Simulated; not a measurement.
# Se7Lu7, a composed functional: a self-consistent calculation at fixed positions

Program: an electronic-structure code (development build), plane waves with its own PAW datasets. The cell is a slab in vacuum. It was generated, and needn't be a real material.

## Input

Lengths are in Å, energies in eV and positions fractional. Keys for the starting density, mixing and convergence are left out.

```yaml
crystal:
  lattice:
    - [4.042372, 0.0, 0.0]
    - [2.15944, 3.524848, 0.0]
    - [0.0, 0.0, 38.16997017]
  atoms:
    - { symbol: Se, position: [0.75036, 0.774876, 0.26930427] }
    - { symbol: Se, position: [0.125187, 0.10058, 0.35338736] }
    - { symbol: Se, position: [0.468059, 0.480688, 0.43577242] }
    - { symbol: Se, position: [0.820396, 0.811368, 0.52286291] }
    - { symbol: Se, position: [0.190407, 0.155177, 0.60547141] }
    - { symbol: Se, position: [0.495216, 0.516049, 0.69007529] }
    - { symbol: Se, position: [0.859881, 0.880769, 0.77731185] }
    - { symbol: Lu, position: [0.089613, 0.066027, 0.22268815] }
    - { symbol: Lu, position: [0.428275, 0.464671, 0.31006034] }
    - { symbol: Lu, position: [0.826286, 0.76881, 0.39216718] }
    - { symbol: Lu, position: [0.135893, 0.13971, 0.48073399] }
    - { symbol: Lu, position: [0.478085, 0.489389, 0.56256869] }
    - { symbol: Lu, position: [0.841841, 0.820349, 0.648768] }
    - { symbol: Lu, position: [0.210598, 0.152527, 0.73445955] }
kpoints:
  mp_grid: { grid: [5, 5, 1], shift: [0.5, 0.5, 0.0] }
magnetization:
  spin_polarized: false
scf:
  occupations: { method: fermi_dirac, width: 0.1318 }
  lower_state_search: "off"
hamiltonian:
  pseudopotentials: { kind: paw }
  xc: { exchange: r2scan, correlation: pbe }
efield:
  axis: 3
  dipole_correction: true
  amplitude: 0.041
basis:
  ecutwfc: 500
```

## Result

- Free energy: -141557.2269 eV per cell, -10111.2305 eV per atom (its zero depends on the PAW datasets)
- Energy extrapolated to zero smearing: -141557.0441 eV per cell
- Valence electrons: 287
- k-points at the start of the run: 13
- Spin: not polarised

Electrons near each atom are the smooth valence density's integral over a sphere (radii in Å: Se 1.40, Lu 1.40). The spheres may overlap, only waves up to 11 Å⁻¹ are summed, and the values aren't ionic charges.

| Atom | Electrons |
|---|---|
| Se 1 | 15.25 |
| Se 2 | 15.32 |
| Se 3 | 15.24 |
| Se 4 | 15.31 |
| Se 5 | 15.27 |
| Se 6 | 15.28 |
| Se 7 | 15.02 |
| Lu 8 | 22.60 |
| Lu 9 | 22.85 |
| Lu 10 | 22.89 |
| Lu 11 | 22.82 |
| Lu 12 | 22.87 |
| Lu 13 | 22.84 |
| Lu 14 | 22.75 |

Long-wave Fourier components of the smooth valence density, as its integral over the cell times exp(-iG·r), in electrons:

| h k l | d, Å | Re | Im |
|---|---|---|---|
| 0 0 1 | 38.170 | -147 | -4.11 |
| 0 0 2 | 19.085 | -42.1 | -2.02 |
| 0 0 3 | 12.723 | 31.8 | 3.07 |
| 0 0 4 | 9.543 | 33.5 | 1.16 |
| 0 0 5 | 7.634 | -1.93 | 4.84 |
| 0 0 6 | 6.362 | -20.8 | -8.86 |
| 0 0 7 | 5.453 | -14.9 | -1.15 |
| 0 0 8 | 4.771 | 13.3 | 1.54 |
| 0 0 9 | 4.241 | 15.6 | 11.5 |
| 0 0 10 | 3.817 | -0.59 | 0.58 |
| 1 1 0 | 3.566 | 0.70 | -1.96 |
| 1 1 1 | 3.550 | -12.2 | -19.3 |
| 1 1 -1 | 3.550 | 12.5 | 12.4 |
| 0 1 0 | 3.525 | 20.5 | 6.92 |

This state isn't known to be the ground state.
